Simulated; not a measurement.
# TbIrO6Ba2, PBE: a self-consistent calculation at fixed positions

Program: an electronic-structure code (development build), plane waves with its own PAW datasets. The cell matches entry 1529057 of the Crystallography Open Database, at 1.019 times its volume per atom.

## Input

Lengths are in Å, energies in eV and positions fractional. Keys for the starting density, mixing and convergence are left out.

```yaml
crystal:
  lattice:
    - [0.0, 4.219125, 4.219125]
    - [4.219125, 0.0, 4.219125]
    - [4.219125, 4.219125, 0.0]
  atoms:
    - { symbol: Tb, position: [0.5, 0.5, 0.5] }
    - { symbol: Ir, position: [0.0, 0.0, 0.0] }
    - { symbol: O, position: [0.765, 0.235, 0.235] }
    - { symbol: O, position: [0.235, 0.765, 0.235] }
    - { symbol: O, position: [0.235, 0.765, 0.765] }
    - { symbol: O, position: [0.765, 0.235, 0.765] }
    - { symbol: O, position: [0.235, 0.235, 0.765] }
    - { symbol: O, position: [0.765, 0.765, 0.235] }
    - { symbol: Ba, position: [0.25, 0.25, 0.25] }
    - { symbol: Ba, position: [0.75, 0.75, 0.75] }
kpoints:
  mp_grid: { grid: [4, 4, 4], shift: [0.0, 0.0, 0.0] }
magnetization:
  spin_polarized: false
scf:
  occupations: { method: fermi_dirac }
  lower_state_search: "off"
hamiltonian:
  pseudopotentials: { kind: paw }
  xc: pbe
basis:
  ecutwfc: 420
```

## Result

- Free energy: -37186.0444 eV per cell, -3718.6044 eV per atom (its zero depends on the PAW datasets)
- Energy extrapolated to zero smearing: -37185.6260 eV per cell
- Valence electrons: 92
- k-points at the start of the run: 8
- Spin: not polarised

Electrons near each atom are the smooth valence density's integral over a sphere (radii in Å: Tb 1.40, Ir 1.40, O 0.95, Ba 1.40). The spheres may overlap, only waves up to 11 Å⁻¹ are summed, and the values aren't ionic charges.

| Atom | Electrons |
|---|---|
| Tb 1 | 17.12 |
| Ir 2 | 16.55 |
| O 3 | 5.66 |
| O 4 | 5.66 |
| O 5 | 5.66 |
| O 6 | 5.66 |
| O 7 | 5.66 |
| O 8 | 5.66 |
| Ba 9 | 7.36 |
| Ba 10 | 7.36 |

Long-wave Fourier components of the smooth valence density, as its integral over the cell times exp(-iG·r), in electrons:

| h k l | d, Å | Re | Im |
|---|---|---|---|
| 0 0 1 | 4.872 | 1.24 | 0.00 |
| 0 1 0 | 4.872 | 1.24 | 0.00 |
| 1 0 0 | 4.872 | 1.24 | 0.00 |
| 1 1 1 | 4.872 | 1.24 | 0.00 |
| 0 1 1 | 4.219 | 26.4 | 0.00 |
| 1 0 1 | 4.219 | 26.4 | 0.00 |
| 1 1 0 | 4.219 | 26.4 | 0.00 |
| 0 1 -1 | 2.983 | 19.3 | 0.00 |
| 1 0 -1 | 2.983 | 19.3 | 0.00 |
| 1 1 2 | 2.983 | 19.3 | 0.00 |
| 1 2 1 | 2.983 | 19.3 | 0.00 |
| 1 -1 0 | 2.983 | 19.3 | 0.00 |
| 2 1 1 | 2.983 | 19.3 | 0.00 |
| 1 1 -1 | 2.544 | -2.66 | 0.00 |

This state isn't known to be the ground state.
